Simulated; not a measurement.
# Ir2C2Yb, a composed functional: a self-consistent calculation at fixed positions

Program: an electronic-structure code (development build), plane waves with its own PAW datasets. The cell is a known structure type with other elements put in, at an estimated volume. It was generated, and needn't be a real material.

## Input

Lengths are in Å, energies in eV and positions fractional. Keys for the starting density, mixing and convergence are left out.

```yaml
crystal:
  lattice:
    - [1.818295, 3.149377, 0.0]
    - [-1.818295, 3.149377, 0.0]
    - [0.0, 0.0, 6.078108]
  atoms:
    - { symbol: Ir, position: [0.3333, 0.3334, 0.634] }
    - { symbol: Ir, position: [0.6667, 0.6666, 0.366] }
    - { symbol: C, position: [0.3333, 0.3334, 0.2589] }
    - { symbol: C, position: [0.6667, 0.6666, 0.7411] }
    - { symbol: Yb, position: [0.0, 0.0, 0.0] }
kpoints:
  mp_grid: { grid: [6, 6, 3], shift: [0.0, 0.0, 0.0] }
magnetization:
  spin_polarized: false
scf:
  occupations: { method: fermi_dirac }
  lower_state_search: "off"
hamiltonian:
  pseudopotentials: { kind: paw }
  xc:
    exchange: { pbe: { weight: 1.0, kappa: 0.892, mu: 0.1941 } }
    correlation: pbe
basis:
  ecutwfc: 420
```

## Result

- Free energy: -38057.7672 eV per cell, -7611.5534 eV per atom (its zero depends on the PAW datasets)
- Energy extrapolated to zero smearing: -38057.6922 eV per cell
- Valence electrons: 66
- k-points at the start of the run: 34
- Spin: not polarised

Electrons near each atom are the smooth valence density's integral over a sphere (radii in Å: Ir 1.40, C 1.06, Yb 1.40). The spheres may overlap, only waves up to 11 Å⁻¹ are summed, and the values aren't ionic charges.

| Atom | Electrons |
|---|---|
| Ir 1 | 16.18 |
| Ir 2 | 16.18 |
| C 3 | 3.67 |
| C 4 | 3.67 |
| Yb 5 | 22.15 |

Long-wave Fourier components of the smooth valence density, as its integral over the cell times exp(-iG·r), in electrons:

| h k l | d, Å | Re | Im |
|---|---|---|---|
| 0 0 1 | 6.078 | 1.50 | 0.00 |
| 0 1 0 | 3.149 | 4.09 | 0.00 |
| 1 0 0 | 3.149 | 4.10 | 0.00 |
| 1 1 0 | 3.149 | 4.10 | 0.00 |
| 0 0 2 | 3.039 | 9.59 | 0.00 |
| 0 1 1 | 2.796 | 30.2 | 0.00 |
| 0 1 -1 | 2.796 | 13.6 | 0.00 |
| 1 0 1 | 2.796 | 30.2 | 0.00 |
| 1 0 -1 | 2.796 | 13.6 | 0.00 |
| 1 1 1 | 2.796 | 13.6 | 0.00 |
| 1 1 -1 | 2.796 | 30.2 | 0.00 |
| 0 1 2 | 2.187 | 3.93 | 0.00 |
| 0 1 -2 | 2.187 | 26.3 | 0.00 |
| 1 0 2 | 2.187 | 3.93 | 0.00 |

This state isn't known to be the ground state.
